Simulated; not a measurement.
# Ru2K2O8, a composed functional: a self-consistent calculation at fixed positions

Program: an electronic-structure code (development build), plane waves with its own PAW datasets. The cell is a slab in vacuum. It was generated, and needn't be a real material.

## Input

Lengths are in Å, energies in eV and positions fractional. Keys for the starting density, mixing and convergence are left out.

```yaml
crystal:
  lattice:
    - [5.620978, 0.0, 0.0]
    - [2.961039, 7.1929, 0.0]
    - [0.0, 0.0, 20.89680652]
  atoms:
    - { symbol: Ru, position: [0.070134, 0.877855, 0.46863184] }
    - { symbol: Ru, position: [0.350076, 0.289644, 0.52974459] }
    - { symbol: K, position: [0.643413, 0.70263, 0.59323928] }
    - { symbol: K, position: [0.780322, 0.450738, 0.40676072] }
    - { symbol: O, position: [0.382679, 0.714304, 0.48243951] }
    - { symbol: O, position: [0.335854, 0.084326, 0.57388065] }
    - { symbol: O, position: [0.865755, 0.790483, 0.42084743] }
    - { symbol: O, position: [0.489453, 0.246376, 0.45259177] }
    - { symbol: O, position: [0.030245, 0.447232, 0.52030427] }
    - { symbol: O, position: [0.075509, 0.073636, 0.42512799] }
    - { symbol: O, position: [0.548532, 0.373156, 0.57926606] }
    - { symbol: O, position: [0.926424, 0.908071, 0.5487454] }
kpoints:
  mp_grid: { grid: [4, 3, 1], shift: [0.5, 0.0, 0.0] }
magnetization:
  spin_polarized: false
scf:
  occupations: { method: fermi_dirac, width: 0.0603 }
  lower_state_search: "off"
hamiltonian:
  pseudopotentials: { kind: paw }
  xc:
    exchange: { pbe: { weight: 1.0, kappa: 0.702, mu: 0.2405 } }
    correlation: lyp
efield:
  axis: 3
  dipole_correction: true
basis:
  ecutwfc: 420
```

## Result

- Free energy: -19409.5587 eV per cell, -1617.4632 eV per atom (its zero depends on the PAW datasets)
- Energy extrapolated to zero smearing: -19409.4710 eV per cell
- Valence electrons: 98
- k-points at the start of the run: 6
- Spin: not polarised

Electrons near each atom are the smooth valence density's integral over a sphere (radii in Å: Ru 1.40, K 1.40, O 0.95). The spheres may overlap, only waves up to 11 Å⁻¹ are summed, and the values aren't ionic charges.

| Atom | Electrons |
|---|---|
| Ru 1 | 16.25 |
| Ru 2 | 16.26 |
| K 3 | 7.80 |
| K 4 | 7.79 |
| O 5 | 5.62 |
| O 6 | 5.48 |
| O 7 | 5.51 |
| O 8 | 5.57 |
| O 9 | 5.61 |
| O 10 | 5.56 |
| O 11 | 5.52 |
| O 12 | 5.51 |

Long-wave Fourier components of the smooth valence density, as its integral over the cell times exp(-iG·r), in electrons:

| h k l | d, Å | Re | Im |
|---|---|---|---|
| 0 0 1 | 20.897 | -90.2 | -0.02 |
| 0 0 2 | 10.448 | 69.2 | 0.02 |
| 0 1 0 | 7.193 | 3.04 | -1.81 |
| 0 0 3 | 6.966 | -41.5 | 0.01 |
| 0 1 1 | 6.801 | -1.25 | 0.31 |
| 0 1 -1 | 6.801 | -5.64 | 3.78 |
| 0 1 2 | 5.925 | -0.58 | 1.08 |
| 0 1 -2 | 5.925 | 9.15 | -6.14 |
| 1 1 0 | 5.272 | 2.40 | 7.75 |
| 0 0 4 | 5.224 | 14.5 | -0.07 |
| 1 0 0 | 5.198 | 2.29 | -7.57 |
| 1 1 1 | 5.112 | -4.25 | -15.4 |
| 1 1 -1 | 5.112 | -1.05 | -2.46 |
| 1 0 1 | 5.044 | 0.00 | -1.00 |

This state isn't known to be the ground state.
